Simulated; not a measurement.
# BaMoP2O8, r2SCAN: a self-consistent calculation at fixed positions

Program: an electronic-structure code (development build), plane waves with its own PAW datasets. The cell is a slab in vacuum. It was generated, and needn't be a real material.

## Input

Lengths are in Å, energies in eV and positions fractional. Keys for the starting density, mixing and convergence are left out.

```yaml
crystal:
  lattice:
    - [7.65948, 0.0, 0.0]
    - [-0.619812, -7.966255, 0.0]
    - [0.0, 0.0, 14.870439]
  atoms:
    - { symbol: Ba, position: [0.002843, 0.37821, 0.130307] }
    - { symbol: Mo, position: [0.502603, 0.386809, 0.13036] }
    - { symbol: P, position: [0.284627, 0.011035, 0.133737] }
    - { symbol: P, position: [0.706996, 0.742952, 0.128381] }
    - { symbol: O, position: [0.321392, 0.403071, 0.044655] }
    - { symbol: O, position: [0.693153, 0.356735, 0.039282] }
    - { symbol: O, position: [0.69486, 0.848868, 0.052167] }
    - { symbol: O, position: [0.312264, 0.904397, 0.04677] }
    - { symbol: O, position: [0.426869, 0.140749, 0.132853] }
    - { symbol: O, position: [0.55629, 0.620836, 0.129108] }
    - { symbol: O, position: [0.103814, 0.066021, 0.129543] }
    - { symbol: O, position: [0.889123, 0.692972, 0.136897] }
kpoints:
  mp_grid: { grid: [3, 3, 1], shift: [0.5, 0.0, 0.0] }
magnetization:
  spin_polarized: false
scf:
  occupations: { method: fermi_dirac, width: 0.0841 }
  lower_state_search: "off"
hamiltonian:
  pseudopotentials: { kind: paw }
  xc: r2scan
basis:
  ecutwfc: 500
```

## Result

- Free energy: -16993.7255 eV per cell, -1416.1438 eV per atom (its zero depends on the PAW datasets)
- Energy extrapolated to zero smearing: -16993.5968 eV per cell
- Valence electrons: 82
- k-points at the start of the run: 5
- Spin: not polarised

Electrons near each atom are the smooth valence density's integral over a sphere (radii in Å: Ba 1.40, Mo 1.40, P 1.39, O 0.95). The spheres may overlap, only waves up to 11 Å⁻¹ are summed, and the values aren't ionic charges.

| Atom | Electrons |
|---|---|
| Ba 1 | 7.30 |
| Mo 2 | 12.99 |
| P 3 | 8.85 |
| P 4 | 9.60 |
| O 5 | 5.54 |
| O 6 | 5.47 |
| O 7 | 5.91 |
| O 8 | 5.70 |
| O 9 | 6.02 |
| O 10 | 6.06 |
| O 11 | 5.89 |
| O 12 | 5.88 |

Long-wave Fourier components of the smooth valence density, as its integral over the cell times exp(-iG·r), in electrons:

| h k l | d, Å | Re | Im |
|---|---|---|---|
| 0 0 1 | 14.870 | 61.3 | -47.6 |
| 0 1 0 | 7.966 | -8.40 | -6.89 |
| 1 0 0 | 7.636 | -16.7 | -0.10 |
| 0 0 2 | 7.435 | 15.9 | -63.8 |
| 0 1 1 | 7.022 | -10.2 | 0.81 |
| 0 1 -1 | 7.022 | -1.25 | -10.2 |
| 1 0 1 | 6.793 | -14.0 | 7.99 |
| 1 0 -1 | 6.793 | -13.5 | -7.90 |
| 1 -1 0 | 5.740 | 18.2 | -15.9 |
| 0 1 2 | 5.436 | -5.59 | 6.77 |
| 0 1 -2 | 5.436 | 5.40 | -6.86 |
| 1 -1 1 | 5.355 | 1.08 | -23.6 |
| 1 -1 -1 | 5.355 | 23.5 | 2.53 |
| 1 0 2 | 5.327 | -7.13 | 12.1 |

This state isn't known to be the ground state.
